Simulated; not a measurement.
# SbYbPd, PBE +U: a self-consistent calculation at fixed positions

Program: an electronic-structure code (development build), plane waves with its own PAW datasets. The cell matches entry 7222617 of the Crystallography Open Database, at 1.035 times its volume per atom.

## Input

Lengths are in Å, energies in eV and positions fractional. Keys for the starting density, mixing and convergence are left out.

```yaml
crystal:
  lattice:
    - [0.0, 3.26533116, 3.26533116]
    - [3.26533116, 0.0, 3.26533116]
    - [3.26533116, 3.26533116, 0.0]
  atoms:
    - { symbol: Sb, position: [0.5, 0.5, 0.5] }
    - { symbol: Yb, position: [0.0, 0.0, 0.0] }
    - { symbol: Pd, position: [0.25, 0.25, 0.25] }
kpoints:
  mp_grid: { grid: [5, 5, 5], shift: [0.0, 0.0, 0.0] }
magnetization:
  spin_polarized: true
scf:
  occupations: { method: fermi_dirac, width: 0.0592 }
hamiltonian:
  pseudopotentials: { kind: paw }
  xc: pbe
  hubbard:
    projectors: all-electron-ortho-atomic
    sites:
      - { species: Pd, l: d, u_eff: 1.81 }
      - { species: Yb, l: f, u_eff: 5.13 }
basis:
  ecutwfc: 420
```

## Result

- Free energy: -27253.8438 eV per cell, -9084.6146 eV per atom (its zero depends on the PAW datasets)
- Energy extrapolated to zero smearing: -27253.8308 eV per cell
- Valence electrons: 57
- k-points at the start of the run: 63 (the crystal's symmetry wasn't imposed)
- Spin: collinear, with every site's spin moment under 0.01 μB

Electrons near each atom are the smooth valence density's integral over a sphere (radii in Å: Sb 1.40, Yb 1.40, Pd 1.40). The spheres may overlap, only waves up to 11 Å⁻¹ are summed, and the values aren't ionic charges.

| Atom | Electrons |
|---|---|
| Sb 1 | 13.17 |
| Yb 2 | 22.21 |
| Pd 3 | 17.50 |

Long-wave Fourier components of the smooth valence density, as its integral over the cell times exp(-iG·r), in electrons:

| h k l | d, Å | Re | Im |
|---|---|---|---|
| 0 0 1 | 3.771 | 8.06 | -13.6 |
| 0 1 0 | 3.771 | 8.06 | -13.6 |
| 1 0 0 | 3.771 | 8.06 | -13.6 |
| 1 1 1 | 3.771 | 8.06 | 13.6 |
| 0 1 1 | 3.265 | 14.4 | 0.00 |
| 1 0 1 | 3.265 | 14.4 | 0.00 |
| 1 1 0 | 3.265 | 14.4 | 0.00 |
| 0 1 -1 | 2.309 | 29.6 | 0.00 |
| 1 0 -1 | 2.309 | 29.6 | 0.00 |
| 1 1 2 | 2.309 | 29.6 | 0.00 |
| 1 2 1 | 2.309 | 29.6 | 0.00 |
| 1 -1 0 | 2.309 | 29.6 | 0.00 |
| 2 1 1 | 2.309 | 29.6 | 0.00 |
| 0 1 2 | 1.969 | 6.07 | 7.16 |

This state isn't known to be the ground state.
